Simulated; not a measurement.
# CNH3, r2SCAN: a self-consistent calculation at fixed positions

Program: an electronic-structure code (development build), plane waves with its own PAW datasets. The system is an isolated atom, molecule or cluster in a periodic box.

## Input

Lengths are in Å, energies in eV and positions fractional. Keys for the starting density, mixing and convergence are left out.

```yaml
crystal:
  lattice:
    - [10.124106, 0.0, 0.0]
    - [0.0, 8.357488, 0.0]
    - [0.0, 0.0, 10.150796]
  atoms:
    - { symbol: C, position: [0.512058472, 0.477867104, 0.533066472] }
    - { symbol: "N", position: [0.480918107, 0.511759909, 0.4164845] }
    - { symbol: H, position: [0.615901458, 0.465289871, 0.561369154] }
    - { symbol: H, position: [0.443722855, 0.476134868, 0.616911367] }
    - { symbol: H, position: [0.384098542, 0.534710129, 0.383088633] }
kpoints:
  mp_grid: { grid: [1, 1, 1], shift: [0.0, 0.0, 0.0] }
magnetization:
  spin_polarized: false
scf:
  occupations: { method: fermi_dirac }
  lower_state_search: "off"
hamiltonian:
  pseudopotentials: { kind: paw }
  xc: r2scan
basis:
  ecutwfc: 500
```

## Result

- Free energy: -683.6705 eV per cell, -136.7341 eV per atom (its zero depends on the PAW datasets)
- Energy extrapolated to zero smearing: -683.6705 eV per cell
- Valence electrons: 12
- k-points at the start of the run: 1
- Spin: not polarised

Electrons near each atom are the smooth valence density's integral over a sphere (radii in Å: C 1.06, N 1.02, H 0.66). The spheres may overlap, only waves up to 11 Å⁻¹ are summed, and the values aren't ionic charges.

| Atom | Electrons |
|---|---|
| C 1 | 4.79 |
| N 2 | 5.38 |
| H 3 | 0.88 |
| H 4 | 0.88 |
| H 5 | 0.89 |

Long-wave Fourier components of the smooth valence density, as its integral over the cell times exp(-iG·r), in electrons:

| h k l | d, Å | Re | Im |
|---|---|---|---|
| 0 0 1 | 10.151 | -10.2 | -1.41 |
| 1 0 0 | 10.124 | -11.0 | -0.51 |
| 0 1 0 | 8.357 | -11.1 | -0.30 |
| 1 0 1 | 7.168 | 8.70 | 1.63 |
| 1 0 -1 | 7.168 | 9.97 | -1.05 |
| 0 1 1 | 6.452 | 10.0 | 1.64 |
| 0 1 -1 | 6.452 | 8.92 | -1.02 |
| 1 1 0 | 6.445 | 10.5 | 0.75 |
| 1 -1 0 | 6.445 | 9.96 | 0.22 |
| 1 1 1 | 5.441 | -8.78 | -1.87 |
| 1 1 -1 | 5.441 | -9.02 | 0.76 |
| 1 -1 1 | 5.441 | -7.41 | -1.21 |
| 1 -1 -1 | 5.441 | -9.54 | 1.21 |
| 0 0 2 | 5.075 | 5.89 | 1.96 |

This state isn't known to be the ground state.
